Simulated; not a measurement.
# Cs2Br6, BLYP: a self-consistent calculation at fixed positions

Program: an electronic-structure code (development build), plane waves with its own PAW datasets. The cell is a crystal's, with a point defect. It was generated, and needn't be a real material.

## Input

Lengths are in Å, energies in eV and positions fractional. Keys for the starting density, mixing and convergence are left out.

```yaml
crystal:
  lattice:
    - [-0.353491, 5.43221, 5.236073]
    - [5.212219, -0.294526, 5.177108]
    - [5.20735, 5.368376, -0.289656]
  atoms:
    - { symbol: Cs, position: [0.228282, 0.260353, 0.228339] }
    - { symbol: Cs, position: [0.804297, 0.716966, 0.722968] }
    - { symbol: Br, position: [0.808803, 0.219923, 0.19994] }
    - { symbol: Br, position: [0.250422, 0.779324, 0.262689] }
    - { symbol: Br, position: [0.274356, 0.715249, 0.805517] }
    - { symbol: Br, position: [0.710247, 0.230531, 0.757626] }
    - { symbol: Br, position: [0.231843, 0.262532, 0.72284] }
    - { symbol: Br, position: [0.770159, 0.76013, 0.242816] }
kpoints:
  mp_grid: { grid: [3, 3, 3], shift: [0.0, 0.5, 0.5] }
magnetization:
  spin_polarized: false
scf:
  occupations: { method: fermi_dirac, width: 0.122 }
  lower_state_search: "off"
hamiltonian:
  pseudopotentials: { kind: paw }
  xc: blyp
total_charge: -1
basis:
  ecutwfc: 420
```

## Result

- Free energy: -28150.6316 eV per cell, -3518.8289 eV per atom (its zero depends on the PAW datasets)
- Energy extrapolated to zero smearing: -28150.3031 eV per cell
- Valence electrons: 61
- k-points at the start of the run: 14
- Spin: not polarised

Electrons near each atom are the smooth valence density's integral over a sphere (radii in Å: Cs 1.40, Br 1.40). The spheres may overlap, only waves up to 11 Å⁻¹ are summed, and the values aren't ionic charges.

| Atom | Electrons |
|---|---|
| Cs 1 | 6.71 |
| Cs 2 | 6.70 |
| Br 3 | 5.93 |
| Br 4 | 5.96 |
| Br 5 | 5.94 |
| Br 6 | 5.95 |
| Br 7 | 5.94 |
| Br 8 | 5.93 |

Long-wave Fourier components of the smooth valence density, as its integral over the cell times exp(-iG·r), in electrons:

| h k l | d, Å | Re | Im |
|---|---|---|---|
| 1 0 0 | 6.445 | 4.33 | -0.87 |
| 0 0 1 | 6.349 | 2.63 | -0.15 |
| 0 1 0 | 6.342 | -0.33 | -0.21 |
| 1 1 1 | 5.904 | -0.11 | -0.32 |
| 1 0 1 | 5.534 | -1.96 | -3.10 |
| 0 1 1 | 5.369 | -0.42 | -5.16 |
| 1 1 0 | 5.339 | -1.74 | 1.53 |
| 1 -1 0 | 3.991 | 0.91 | 1.55 |
| 0 1 -1 | 3.933 | 0.17 | 2.20 |
| 1 0 -1 | 3.919 | 1.07 | 2.09 |
| 2 1 1 | 3.758 | 0.75 | -3.78 |
| 1 1 2 | 3.730 | 1.45 | 4.34 |
| 1 2 1 | 3.665 | -0.11 | 0.92 |
| 1 -1 1 | 3.403 | -0.26 | 0.48 |

This state isn't known to be the ground state.
